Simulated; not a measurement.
# Si4Ni2, r2SCAN0: a self-consistent calculation at fixed positions

Program: an electronic-structure code (development build), plane waves with its own PAW datasets. The cell is a known structure type with other elements put in, at an estimated volume. It was generated, and needn't be a real material.

## Input

Lengths are in Å, energies in eV and positions fractional. Keys for the starting density, mixing and convergence are left out.

```yaml
crystal:
  lattice:
    - [-2.78516267, 2.78516267, 2.38784562]
    - [2.78516267, -2.78516267, 2.38784562]
    - [2.78516267, 2.78516267, -2.38784562]
  atoms:
    - { symbol: Si, position: [0.658, 0.158, 0.816] }
    - { symbol: Si, position: [0.158, 0.342, 0.5] }
    - { symbol: Si, position: [0.342, 0.842, 0.184] }
    - { symbol: Si, position: [0.842, 0.658, 0.5] }
    - { symbol: Ni, position: [0.25, 0.25, 0.0], spin: 2.0 }
    - { symbol: Ni, position: [0.75, 0.75, 0.0], spin: 2.0 }
kpoints:
  mp_grid: { grid: [3, 3, 3], shift: [0, 0, 0] }
magnetization:
  spin_polarized: true
scf:
  occupations: { method: fermi_dirac }
hamiltonian:
  pseudopotentials: { kind: paw }
  xc: r2scan0
basis:
  ecutwfc: 500
```

## Result

The hybrid ran on the mesh above. Its free energy and density were then corrected to a 5×5×5 mesh, by adding the change that an r2SCAN run showed between the two meshes.

- Free energy: -14240.8475 eV per cell, -2373.4746 eV per atom (its zero depends on the PAW datasets)
- Valence electrons: 52
- k-points at the start of the run: 6
- Spin: collinear, with every site's spin moment under 0.01 μB

Electrons near each atom are the smooth valence density's integral over a sphere (radii in Å: Si 1.40, Ni 1.38). The spheres may overlap, only waves up to 11 Å⁻¹ are summed, and the values aren't ionic charges.

| Atom | Electrons |
|---|---|
| Si 1 | 3.49 |
| Si 2 | 3.49 |
| Si 3 | 3.49 |
| Si 4 | 3.49 |
| Ni 5 | 18.48 |
| Ni 6 | 18.48 |

Long-wave Fourier components of the smooth valence density, as its integral over the cell times exp(-iG·r), in electrons:

| h k l | d, Å | Re | Im |
|---|---|---|---|
| 0 0 1 | 3.939 | 28.2 | 0.00 |
| 1 -1 0 | 3.939 | 28.2 | 0.00 |
| 1 -1 1 | 2.785 | 25.3 | 0.00 |
| 1 -1 -1 | 2.785 | 25.3 | 0.00 |
| 1 1 -1 | 2.388 | -22.6 | 0.00 |
| 0 1 1 | 2.209 | 0.56 | 0.00 |
| 0 1 -2 | 2.209 | -0.56 | 0.00 |
| 1 0 1 | 2.209 | -0.56 | 0.00 |
| 1 0 -2 | 2.209 | 0.56 | 0.00 |
| 1 -2 0 | 2.209 | -0.56 | 0.00 |
| 1 -2 1 | 2.209 | 0.56 | 0.00 |
| 2 -1 0 | 2.209 | 0.56 | 0.00 |
| 2 -1 -1 | 2.209 | -0.56 | 0.00 |
| 1 1 0 | 2.042 | -21.5 | 0.00 |

This state isn't known to be the ground state.
